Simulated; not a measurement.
# S8Cu4Pr4, PBE: a self-consistent calculation at fixed positions

Program: an electronic-structure code (development build), plane waves with its own PAW datasets. The cell is a known structure type with other elements put in, then strained and with its atoms displaced. It was generated, and needn't be a real material.

## Input

Lengths are in Å, energies in eV and positions fractional. Keys for the starting density, mixing and convergence are left out.

```yaml
crystal:
  lattice:
    - [4.26272, -0.015345, 5.103888]
    - [-0.077721, 7.179518, 0.041561]
    - [-4.708751, 0.078547, 5.096486]
  atoms:
    - { symbol: S, position: [0.566484, 0.248954, 0.996064] }
    - { symbol: S, position: [0.426845, 0.715502, 0.491249] }
    - { symbol: S, position: [0.409495, 0.740438, 0.006391] }
    - { symbol: S, position: [0.602517, 0.254269, 0.483115] }
    - { symbol: S, position: [0.081034, 0.397662, 0.24466] }
    - { symbol: S, position: [0.928031, 0.898673, 0.234204] }
    - { symbol: S, position: [0.927734, 0.614172, 0.800082] }
    - { symbol: S, position: [0.101408, 0.107225, 0.735664] }
    - { symbol: Cu, position: [0.890106, 0.148687, 0.06632] }
    - { symbol: Cu, position: [0.112449, 0.672475, 0.411077] }
    - { symbol: Cu, position: [0.097763, 0.849527, 0.915868] }
    - { symbol: Cu, position: [0.930397, 0.35585, 0.577016] }
    - { symbol: Pr, position: [0.313159, 0.055855, 0.247479] }
    - { symbol: Pr, position: [0.710032, 0.559392, 0.158674] }
    - { symbol: Pr, position: [0.687474, 0.906692, 0.684746] }
    - { symbol: Pr, position: [0.296551, 0.427579, 0.809453] }
kpoints:
  mp_grid: { grid: [3, 3, 3], shift: [0.5, 0.0, 0.0] }
magnetization:
  spin_polarized: false
scf:
  occupations: { method: fermi_dirac }
  lower_state_search: "off"
hamiltonian:
  pseudopotentials: { kind: paw }
  xc: pbe
basis:
  ecutwfc: 420
```

## Result

- Free energy: -61473.6156 eV per cell, -3842.1010 eV per atom (its zero depends on the PAW datasets)
- Energy extrapolated to zero smearing: -61472.6293 eV per cell
- Valence electrons: 176
- k-points at the start of the run: 14
- Spin: not polarised

Electrons near each atom are the smooth valence density's integral over a sphere (radii in Å: S 1.32, Cu 1.40, Pr 1.40). The spheres may overlap, only waves up to 11 Å⁻¹ are summed, and the values aren't ionic charges.

| Atom | Electrons |
|---|---|
| S 1 | 5.51 |
| S 2 | 5.41 |
| S 3 | 5.47 |
| S 4 | 5.30 |
| S 5 | 5.40 |
| S 6 | 5.53 |
| S 7 | 5.50 |
| S 8 | 5.44 |
| Cu 9 | 18.66 |
| Cu 10 | 18.58 |
| Cu 11 | 18.87 |
| Cu 12 | 18.48 |
| Pr 13 | 10.43 |
| Pr 14 | 10.45 |
| Pr 15 | 10.37 |
| Pr 16 | 10.45 |

Long-wave Fourier components of the smooth valence density, as its integral over the cell times exp(-iG·r), in electrons:

| h k l | d, Å | Re | Im |
|---|---|---|---|
| 0 1 0 | 7.178 | -0.36 | 3.28 |
| 0 0 1 | 6.880 | 8.25 | -0.47 |
| 1 0 0 | 6.594 | 44.2 | -3.76 |
| 1 0 1 | 5.100 | -0.09 | 4.14 |
| 0 1 1 | 5.027 | 23.5 | -3.24 |
| 0 1 -1 | 4.909 | 22.6 | -0.27 |
| 1 -1 0 | 4.875 | -21.3 | 0.34 |
| 1 1 0 | 4.837 | 20.7 | 0.50 |
| 1 0 -1 | 4.481 | -0.42 | 0.37 |
| 1 1 1 | 4.180 | 20.6 | -4.66 |
| 1 -1 1 | 4.135 | 16.7 | -1.96 |
| 1 -1 -1 | 3.837 | 37.9 | -11.6 |
| 1 1 -1 | 3.766 | 32.0 | 3.81 |
| 0 2 0 | 3.589 | -14.9 | 2.95 |

This state isn't known to be the ground state.
